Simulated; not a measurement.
# Cl8ScLi6, PBEsol: a self-consistent calculation at fixed positions

Program: an electronic-structure code (development build), plane waves with its own PAW datasets. The cell is a known structure type with other elements put in, at an estimated volume. It was generated, and needn't be a real material.

## Input

Lengths are in Å, energies in eV and positions fractional. Keys for the starting density, mixing and convergence are left out.

```yaml
crystal:
  lattice:
    - [0.0, 5.208166, 5.208166]
    - [5.208166, 0.0, 5.208166]
    - [5.208166, 5.208166, 0.0]
  atoms:
    - { symbol: Cl, position: [0.25, 0.25, 0.25] }
    - { symbol: Cl, position: [0.75, 0.75, 0.75] }
    - { symbol: Sc, position: [0.0, 0.0, 0.0] }
    - { symbol: Li, position: [0.5, 0.0, 0.0] }
    - { symbol: Li, position: [0.5, 0.0, 0.5] }
    - { symbol: Li, position: [0.0, 0.5, 0.5] }
    - { symbol: Li, position: [0.0, 0.5, 0.0] }
    - { symbol: Li, position: [0.5, 0.5, 0.0] }
    - { symbol: Li, position: [0.0, 0.0, 0.5] }
    - { symbol: Cl, position: [0.755, 0.245, 0.245] }
    - { symbol: Cl, position: [0.245, 0.755, 0.245] }
    - { symbol: Cl, position: [0.245, 0.755, 0.755] }
    - { symbol: Cl, position: [0.755, 0.245, 0.755] }
    - { symbol: Cl, position: [0.245, 0.245, 0.755] }
    - { symbol: Cl, position: [0.755, 0.755, 0.245] }
kpoints:
  mp_grid: { grid: [3, 3, 3], shift: [0.0, 0.0, 0.0] }
magnetization:
  spin_polarized: false
scf:
  occupations: { method: methfessel_paxton, width: 0.0868 }
  lower_state_search: "off"
hamiltonian:
  pseudopotentials: { kind: paw }
  xc: pbesol
basis:
  ecutwfc: 420
```

## Result

- Free energy: -11842.7350 eV per cell, -789.5157 eV per atom (its zero depends on the PAW datasets)
- Energy extrapolated to zero smearing: -11842.7334 eV per cell
- Valence electrons: 85
- k-points at the start of the run: 4
- Spin: not polarised

Electrons near each atom are the smooth valence density's integral over a sphere (radii in Å: Cl 1.28, Sc 1.40, Li 1.40). The spheres may overlap, only waves up to 11 Å⁻¹ are summed, and the values aren't ionic charges.

| Atom | Electrons |
|---|---|
| Cl 1 | 6.23 |
| Cl 2 | 6.23 |
| Sc 3 | 9.71 |
| Li 4 | 2.59 |
| Li 5 | 2.59 |
| Li 6 | 2.59 |
| Li 7 | 2.59 |
| Li 8 | 2.59 |
| Li 9 | 2.59 |
| Cl 10 | 6.24 |
| Cl 11 | 6.24 |
| Cl 12 | 6.24 |
| Cl 13 | 6.24 |
| Cl 14 | 6.24 |
| Cl 15 | 6.24 |

Long-wave Fourier components of the smooth valence density, as its integral over the cell times exp(-iG·r), in electrons:

| h k l | d, Å | Re | Im |
|---|---|---|---|
| 0 1 0 | 6.014 | 10.3 | 0.00 |
| 1 0 0 | 6.014 | 10.3 | 0.00 |
| 1 1 1 | 6.014 | 10.3 | 0.00 |
| 0 0 1 | 6.014 | 10.3 | 0.00 |
| 0 1 1 | 5.208 | 4.17 | 0.00 |
| 1 0 1 | 5.208 | 4.17 | 0.00 |
| 1 1 0 | 5.208 | 4.17 | 0.00 |
| 1 2 1 | 3.683 | 3.48 | 0.00 |
| 1 -1 0 | 3.683 | 3.48 | 0.00 |
| 2 1 1 | 3.683 | 3.48 | 0.00 |
| 0 1 -1 | 3.683 | 3.48 | 0.00 |
| 1 0 -1 | 3.683 | 3.48 | 0.00 |
| 1 1 2 | 3.683 | 3.48 | 0.00 |
| 0 2 1 | 3.141 | 6.34 | 0.00 |

This state isn't known to be the ground state.
